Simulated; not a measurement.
# I2N2U2, PBE +U: a self-consistent calculation at fixed positions

Program: an electronic-structure code (development build), plane waves with its own PAW datasets. The cell matches entry 1537498 of the Crystallography Open Database, at 1.026 times its volume per atom.

## Input

Lengths are in Å, energies in eV and positions fractional. Keys for the starting density, mixing and convergence are left out.

```yaml
crystal:
  lattice:
    - [4.02451688, 0.0, 0.0]
    - [0.0, 4.02451688, 0.0]
    - [0.0, 0.0, 9.2856397]
  atoms:
    - { symbol: I, position: [0.0, 0.5, 0.669] }
    - { symbol: I, position: [0.5, 0.0, 0.331] }
    - { symbol: "N", position: [0.0, 0.0, 0.0] }
    - { symbol: "N", position: [0.5, 0.5, 0.0] }
    - { symbol: U, position: [0.0, 0.5, 0.121], spin: 2.0 }
    - { symbol: U, position: [0.5, 0.0, 0.879], spin: 2.0 }
kpoints:
  mp_grid: { grid: [5, 5, 2], shift: [0.0, 0.0, 0.0] }
magnetization:
  spin_polarized: true
scf:
  occupations: { method: fermi_dirac, width: 0.013 }
  lower_state_search: "off"
hamiltonian:
  pseudopotentials: { kind: paw }
  xc: pbe
  hubbard:
    projectors: all-electron-ortho-atomic
    sites: [{ species: U, l: f, u_eff: 3.9 }]
basis:
  ecutwfc: 420
```

## Result

- Free energy: -43978.9952 eV per cell, -7329.8325 eV per atom (its zero depends on the PAW datasets)
- Energy extrapolated to zero smearing: -43978.9952 eV per cell
- Valence electrons: 72
- k-points at the start of the run: 12
- Spin: collinear
- Total spin moment of the cell: about 4.0 μB

Electrons near each atom are the smooth valence density's integral over a sphere (radii in Å: I 1.40, N 1.02, U 1.40). The spheres may overlap, only waves up to 11 Å⁻¹ are summed, and the values aren't ionic charges. The spin moments are the program's own, from other spheres that don't overlap.

| Atom | Electrons | Spin moment, μB |
|---|---|---|
| I 1 | 15.13 | -0.02 |
| I 2 | 15.13 | -0.02 |
| N 3 | 5.02 | -0.07 |
| N 4 | 5.02 | -0.07 |
| U 5 | 10.94 | 1.71 |
| U 6 | 10.94 | 1.71 |

Long-wave Fourier components of the smooth valence density, as the integral over the cell of the density times exp(-iG·r), in electrons:

| h k l | d, Å | Re | Im |
|---|---|---|---|
| 0 0 1 | 9.286 | 12.2 | 0.00 |
| 0 0 2 | 4.643 | -4.20 | 0.00 |
| 0 1 1 | 3.693 | 0.00 | -10.8 |
| 0 1 -1 | 3.693 | 0.00 | 10.8 |
| 1 0 1 | 3.693 | 0.00 | 10.8 |
| 1 0 -1 | 3.693 | 0.00 | -10.8 |
| 0 0 3 | 3.095 | 20.5 | 0.00 |
| 0 1 2 | 3.041 | 0.00 | 28.6 |
| 0 1 -2 | 3.041 | 0.00 | -28.6 |
| 1 0 2 | 3.041 | 0.00 | -28.6 |
| 1 0 -2 | 3.041 | 0.00 | 28.6 |
| 1 1 0 | 2.846 | -22.5 | 0.00 |
| 1 -1 0 | 2.846 | -22.5 | 0.00 |
| 1 1 1 | 2.721 | 8.76 | 0.00 |

This state isn't known to be the ground state. An open f shell has many self-consistent states, and a run often ends in a higher one.
